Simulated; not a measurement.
# Sr2MnO4, PBE +U: a self-consistent calculation at fixed positions

Program: an electronic-structure code (development build), plane waves with its own PAW datasets. The cell is a slab in vacuum. It was generated, and needn't be a real material.

## Input

Lengths are in Å, energies in eV and positions fractional. Keys for the starting density, mixing and convergence are left out.

```yaml
crystal:
  lattice:
    - [3.813289, 0.0, 0.0]
    - [0.021074, -3.855395, 0.0]
    - [0.0, 0.0, 14.404528]
  atoms:
    - { symbol: Sr, position: [0.721036, 0.249402, 0.342562] }
    - { symbol: Sr, position: [0.738788, 0.251022, 0.089978] }
    - { symbol: Mn, position: [0.22674, 0.749171, 0.213759] }
    - { symbol: O, position: [0.231677, 0.263989, 0.217097] }
    - { symbol: O, position: [0.731004, 0.747041, 0.212787] }
    - { symbol: O, position: [0.266771, 0.759782, 0.076025] }
    - { symbol: O, position: [0.214019, 0.716872, 0.346816] }
kpoints:
  mp_grid: { grid: [5, 5, 1], shift: [0.5, 0.0, 0.0] }
magnetization:
  spin_polarized: true
scf:
  occupations: { method: gaussian, width: 0.1203 }
hamiltonian:
  pseudopotentials: { kind: paw }
  xc: pbe
  hubbard:
    projectors: all-electron-ortho-atomic
    sites: [{ species: Mn, l: d, u_eff: 4.24 }]
total_charge: -2
basis:
  ecutwfc: 420
```

## Result

- Free energy: -13253.0626 eV per cell, -1893.2947 eV per atom (its zero depends on the PAW datasets)
- Energy extrapolated to zero smearing: -13253.0562 eV per cell
- Valence electrons: 61
- k-points at the start of the run: 13
- Spin: collinear
- Total spin moment of the cell: about 3.6 μB

Electrons near each atom are the smooth valence density's integral over a sphere (radii in Å: Sr 1.40, Mn 1.40, O 0.95). The spheres may overlap, only waves up to 11 Å⁻¹ are summed, and the values aren't ionic charges. The spin moments are the program's own, from other spheres that don't overlap.

| Atom | Electrons | Spin moment, μB |
|---|---|---|
| Sr 1 | 8.12 | 0.01 |
| Sr 2 | 8.13 | 0.01 |
| Mn 3 | 15.75 | 3.19 |
| O 4 | 5.79 | -0.02 |
| O 5 | 5.80 | -0.01 |
| O 6 | 5.64 | -0.04 |
| O 7 | 5.66 | -0.05 |

Eigenvalues of the Hubbard occupation matrices (spin up; spin down):

- Mn 3 3d: 0.69 0.75 0.99 0.99 1.00; 0.09 0.09 0.10 0.21 0.24

Long-wave Fourier components of the smooth valence density, as its integral over the cell times exp(-iG·r), in electrons:

| h k l | d, Å | Re | Im |
|---|---|---|---|
| 0 0 1 | 14.405 | 10.6 | -46.7 |
| 0 0 2 | 7.202 | -21.4 | -10.3 |
| 0 0 3 | 4.801 | -2.55 | 3.40 |
| 0 1 0 | 3.855 | -1.38 | 10.1 |
| 1 0 0 | 3.813 | 0.80 | -10.0 |
| 0 1 1 | 3.724 | 10.4 | 4.01 |
| 0 1 -1 | 3.724 | -8.91 | 1.38 |
| 1 0 1 | 3.686 | -10.2 | -3.55 |
| 1 0 -1 | 3.686 | 9.05 | -1.13 |
| 0 0 4 | 3.601 | 0.18 | -0.06 |
| 0 1 2 | 3.399 | 5.58 | -9.48 |
| 0 1 -2 | 3.399 | -3.52 | -7.64 |
| 1 0 2 | 3.370 | -5.79 | 8.93 |
| 1 0 -2 | 3.370 | 2.06 | 8.41 |

This state isn't known to be the ground state.
